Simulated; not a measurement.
# HoH3, r2SCAN: a self-consistent calculation at fixed positions

Program: an electronic-structure code (development build), plane waves with its own PAW datasets. The system is an isolated atom, molecule or cluster in a periodic box.

## Input

Lengths are in Å, energies in eV and positions fractional. Keys for the starting density, mixing and convergence are left out.

```yaml
crystal:
  lattice:
    - [12.658821, 0.0, 0.0]
    - [0.0, 12.409741, 0.0]
    - [0.0, 0.0, 10.299831]
  atoms:
    - { symbol: Ho, position: [0.471545919, 0.489538843, 0.448147523], spin: 4 }
    - { symbol: H, position: [0.444921591, 0.628046729, 0.551852477] }
    - { symbol: H, position: [0.364634576, 0.371953271, 0.526070475] }
    - { symbol: H, position: [0.635365424, 0.439142345, 0.500056654] }
kpoints:
  mp_grid: { grid: [1, 1, 1], shift: [0.0, 0.0, 0.0] }
magnetization:
  spin_polarized: true
scf:
  occupations: { method: gaussian, width: 0.0874 }
hamiltonian:
  pseudopotentials: { kind: paw }
  xc: r2scan
basis:
  ecutwfc: 500
```

## Result

- Free energy: -11376.9801 eV per cell, -2844.2450 eV per atom (its zero depends on the PAW datasets)
- Energy extrapolated to zero smearing: -11376.9801 eV per cell
- Valence electrons: 24
- k-points at the start of the run: 1
- Spin: collinear
- Total spin moment of the cell: about 4.0 μB

Electrons near each atom are the smooth valence density's integral over a sphere (radii in Å: Ho 1.40, H 0.66). The spheres may overlap, only waves up to 11 Å⁻¹ are summed, and the values aren't ionic charges. The spin moments are the program's own, from other spheres that don't overlap.

| Atom | Electrons | Spin moment, μB |
|---|---|---|
| Ho 1 | 18.63 | 3.83 |
| H 2 | 0.64 | 0.00 |
| H 3 | 0.62 | 0.00 |
| H 4 | 0.60 | 0.01 |

Long-wave Fourier components of the smooth valence density, as its integral over the cell times exp(-iG·r), in electrons:

| h k l | d, Å | Re | Im |
|---|---|---|---|
| 1 0 0 | 12.659 | -22.0 | -3.87 |
| 0 1 0 | 12.410 | -22.3 | -1.79 |
| 0 0 1 | 10.300 | -22.0 | -5.38 |
| 1 1 0 | 8.862 | 20.4 | 4.68 |
| 1 -1 0 | 8.862 | 20.9 | 2.10 |
| 1 0 1 | 7.989 | 19.5 | 8.79 |
| 1 0 -1 | 7.989 | 20.9 | -1.72 |
| 0 1 1 | 7.926 | 19.9 | 7.10 |
| 0 1 -1 | 7.926 | 21.1 | -3.74 |
| 1 1 1 | 6.718 | -17.4 | -9.52 |
| 1 1 -1 | 6.718 | -20.1 | 0.90 |
| 1 -1 1 | 6.718 | -19.0 | -7.22 |
| 1 -1 -1 | 6.718 | -19.4 | 3.44 |
| 2 0 0 | 6.329 | 17.4 | 7.00 |

This state isn't known to be the ground state.
